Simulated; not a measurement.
# Au4Tl2Rh2, PBE: a self-consistent calculation at fixed positions

Program: an electronic-structure code (development build), plane waves with its own PAW datasets. The cell is disordered. It was generated, and needn't be a real material.

## Input

Lengths are in Å, energies in eV and positions fractional. Keys for the starting density, mixing and convergence are left out.

```yaml
crystal:
  lattice:
    - [5.884334, 0.115754, 0.996254]
    - [0.310912, 6.99987, 0.886325]
    - [0.004696, -1.149101, 4.742453]
  atoms:
    - { symbol: Au, position: [0.908291, 0.509396, 0.411194] }
    - { symbol: Au, position: [0.923077, 0.729006, 0.947925] }
    - { symbol: Tl, position: [0.512716, 0.015845, 0.775549] }
    - { symbol: Tl, position: [0.352281, 0.281953, 0.388534] }
    - { symbol: Rh, position: [0.027286, 0.161087, 0.003543] }
    - { symbol: Rh, position: [0.445797, 0.7729, 0.241304] }
    - { symbol: Au, position: [0.6387, 0.41005, 0.906962] }
    - { symbol: Au, position: [0.982714, 0.938714, 0.473597] }
kpoints:
  mp_grid: { grid: [3, 3, 4], shift: [0.5, 0.5, 0.5] }
magnetization:
  spin_polarized: false
scf:
  occupations: { method: fermi_dirac }
  lower_state_search: "off"
hamiltonian:
  pseudopotentials: { kind: paw }
  xc: pbe
basis:
  ecutwfc: 420
```

## Result

- Free energy: -88287.1771 eV per cell, -11035.8971 eV per atom (its zero depends on the PAW datasets)
- Energy extrapolated to zero smearing: -88287.0500 eV per cell
- Valence electrons: 136
- k-points at the start of the run: 18
- Spin: not polarised

Electrons near each atom are the smooth valence density's integral over a sphere (radii in Å: Au 1.40, Tl 1.40, Rh 1.40). The spheres may overlap, only waves up to 11 Å⁻¹ are summed, and the values aren't ionic charges.

| Atom | Electrons |
|---|---|
| Au 1 | 17.67 |
| Au 2 | 17.67 |
| Tl 3 | 11.23 |
| Tl 4 | 11.20 |
| Rh 5 | 15.84 |
| Rh 6 | 15.79 |
| Au 7 | 17.70 |
| Au 8 | 17.70 |

Long-wave Fourier components of the smooth valence density, as its integral over the cell times exp(-iG·r), in electrons:

| h k l | d, Å | Re | Im |
|---|---|---|---|
| 0 1 0 | 6.981 | 1.40 | 5.34 |
| 1 0 0 | 5.862 | 17.9 | 16.0 |
| 0 0 1 | 4.779 | 8.01 | -8.16 |
| 1 1 0 | 4.736 | -2.12 | -9.94 |
| 1 -1 0 | 4.277 | 11.2 | -23.7 |
| 0 1 -1 | 4.199 | -12.2 | -8.88 |
| 1 0 1 | 4.056 | -18.7 | 7.26 |
| 0 1 1 | 3.729 | 5.56 | 2.81 |
| 1 -1 1 | 3.564 | 18.6 | -1.55 |
| 0 2 0 | 3.491 | -0.79 | 10.3 |
| 1 1 1 | 3.453 | -4.22 | -7.80 |
| 1 0 -1 | 3.430 | 7.33 | 11.9 |
| 1 1 -1 | 3.281 | 21.3 | -11.2 |
| 1 2 0 | 3.145 | 1.89 | 0.46 |

This state isn't known to be the ground state.
